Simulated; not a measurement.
# P2K4BeTl, a composed functional: a self-consistent calculation at fixed positions

Program: an electronic-structure code (development build), plane waves with its own PAW datasets. The cell is a crystal's, with a point defect. It was generated, and needn't be a real material.

## Input

Lengths are in Å, energies in eV and positions fractional. Keys for the starting density, mixing and convergence are left out.

```yaml
crystal:
  lattice:
    - [6.150436, -0.17082, -0.029429]
    - [-3.223153, 5.18028, 0.061759]
    - [0.054504, -3.315138, 9.103345]
  atoms:
    - { symbol: P, position: [0.11647, 0.174582, 0.245181] }
    - { symbol: P, position: [0.941722, 0.859678, 0.774433] }
    - { symbol: K, position: [0.406349, 0.822791, 0.162807] }
    - { symbol: K, position: [0.603099, 0.252244, 0.870766] }
    - { symbol: K, position: [0.180839, 0.396672, 0.61356] }
    - { symbol: K, position: [0.742929, 0.525176, 0.372718] }
    - { symbol: Be, position: [0.013321, 0.970416, 0.984517] }
    - { symbol: Tl, position: [0.431619, 0.010868, 0.512712] }
kpoints:
  mp_grid: { grid: [4, 4, 2], shift: [0.0, 0.5, 0.0] }
magnetization:
  spin_polarized: false
scf:
  occupations: { method: fermi_dirac }
  lower_state_search: "off"
hamiltonian:
  pseudopotentials: { kind: paw }
  xc: { exchange: { b88: 0.81, slater: 0.19 }, correlation: pbe }
total_charge: -1
basis:
  ecutwfc: 420
```

## Result

- Free energy: -19109.0967 eV per cell, -2388.6371 eV per atom (its zero depends on the PAW datasets)
- Energy extrapolated to zero smearing: -19109.0006 eV per cell
- Valence electrons: 62
- k-points at the start of the run: 16
- Spin: not polarised

Electrons near each atom are the smooth valence density's integral over a sphere (radii in Å: P 1.39, K 1.40, Be 1.31, Tl 1.40). The spheres may overlap, only waves up to 11 Å⁻¹ are summed, and the values aren't ionic charges.

| Atom | Electrons |
|---|---|
| P 1 | 4.19 |
| P 2 | 4.39 |
| K 3 | 7.85 |
| K 4 | 7.85 |
| K 5 | 7.85 |
| K 6 | 7.86 |
| Be 7 | 1.90 |
| Tl 8 | 11.30 |

Long-wave Fourier components of the smooth valence density, as its integral over the cell times exp(-iG·r), in electrons:

| h k l | d, Å | Re | Im |
|---|---|---|---|
| 0 0 1 | 9.133 | -11.5 | -0.50 |
| 1 -1 0 | 5.311 | -8.27 | -8.04 |
| 1 0 0 | 5.046 | -10.4 | -4.53 |
| 1 -1 1 | 4.991 | 3.99 | 3.05 |
| 0 1 -1 | 4.987 | -5.73 | 1.97 |
| 1 0 -1 | 4.803 | 2.85 | 1.89 |
| 0 1 0 | 4.798 | 5.81 | -4.61 |
| 0 0 2 | 4.567 | 1.27 | 0.38 |
| 1 -1 -1 | 4.275 | 1.28 | 0.52 |
| 1 0 1 | 4.110 | 1.39 | 7.27 |
| 0 1 -2 | 4.050 | -0.71 | 1.68 |
| 1 -1 2 | 3.812 | 10.4 | -1.08 |
| 0 1 1 | 3.762 | 9.27 | 1.80 |
| 1 0 -2 | 3.743 | 10.5 | -1.31 |

This state isn't known to be the ground state.
